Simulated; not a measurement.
# Sb2Au2Eu2, r2SCAN with spin-orbit coupling: a self-consistent calculation at fixed positions

Program: an electronic-structure code (development build), plane waves with its own PAW datasets. The cell is strained, with displaced atoms. It was generated, and needn't be a real material.

## Input

Lengths are in Å, energies in eV and positions fractional. Keys for the starting density, mixing and convergence are left out.

```yaml
crystal:
  lattice:
    - [2.368745, 4.099838, 0.002183]
    - [-2.350673, 4.089404, 0.003499]
    - [-0.002392, 0.005962, 8.631606]
  atoms:
    - { symbol: Sb, position: [0.323446, 0.293229, 0.252417] }
    - { symbol: Sb, position: [0.630952, 0.682743, 0.759062] }
    - { symbol: Au, position: [0.292892, 0.371332, 0.745258] }
    - { symbol: Au, position: [0.642326, 0.673335, 0.269248] }
    - { symbol: Eu, position: [0.019422, 0.042141, 0.980423], spin: 7, spin_axis: [0.55429, -0.21159, 0.80498] }
    - { symbol: Eu, position: [0.971191, 0.028279, 0.507971], spin: 7, spin_axis: [0.55429, -0.21159, 0.80498] }
kpoints:
  mp_grid: { grid: [5, 5, 2], shift: [0.5, 0.0, 0.5] }
magnetization:
  noncollinear: true
  spin_orbit: true
scf:
  occupations: { method: gaussian, width: 0.0386 }
hamiltonian:
  pseudopotentials: { kind: paw_fr }
  xc: r2scan
basis:
  ecutwfc: 500
```

## Result

- Free energy: -56783.4033 eV per cell, -9463.9006 eV per atom (its zero depends on the PAW datasets)
- Energy extrapolated to zero smearing: -56783.4030 eV per cell
- Valence electrons: 102
- k-points at the start of the run: 50
- Spin: spinor wavefunctions
- Total spin moment of the cell: about (7.7, -3.0, 11.2) μB

Electrons near each atom are the smooth valence density's integral over a sphere (radii in Å: Sb 1.40, Au 1.40, Eu 1.40). The spheres may overlap, only waves up to 11 Å⁻¹ are summed, and the values aren't ionic charges. The spin moments are the program's own, under a smooth weight round each atom that overlaps its neighbours', so an atom can show some of a neighbour's spin and they needn't add up to the total.

| Atom | Electrons | Spin moment (x, y, z), μB |
|---|---|---|
| Sb 1 | 13.25 | -0.02, 0.01, -0.03 |
| Sb 2 | 13.28 | -0.01, 0.00, -0.02 |
| Au 3 | 17.95 | 0.00, 0.00, 0.00 |
| Au 4 | 17.93 | -0.01, 0.00, -0.01 |
| Eu 5 | 14.78 | 3.60, -1.37, 5.22 |
| Eu 6 | 14.75 | 3.59, -1.37, 5.21 |

Long-wave Fourier components of the smooth valence density, as its integral over the cell times exp(-iG·r), in electrons:

| h k l | d, Å | Re | Im |
|---|---|---|---|
| 0 0 1 | 8.632 | -2.21 | 2.76 |
| 0 0 2 | 4.316 | -27.4 | 6.14 |
| 1 0 0 | 4.097 | -1.54 | -3.79 |
| 1 1 0 | 4.095 | -2.55 | -8.22 |
| 0 1 0 | 4.081 | -0.71 | -3.51 |
| 1 1 1 | 3.701 | -7.34 | 0.18 |
| 1 0 1 | 3.701 | 7.81 | 0.64 |
| 1 0 -1 | 3.701 | -6.16 | -8.17 |
| 1 1 -1 | 3.697 | 7.02 | -7.79 |
| 0 1 1 | 3.691 | 3.50 | -4.14 |
| 0 1 -1 | 3.688 | -2.38 | 1.27 |
| 1 1 2 | 2.973 | 43.5 | -1.07 |
| 1 0 2 | 2.972 | 35.9 | 3.46 |
| 1 0 -2 | 2.971 | 41.6 | 5.43 |

This state isn't known to be the ground state.
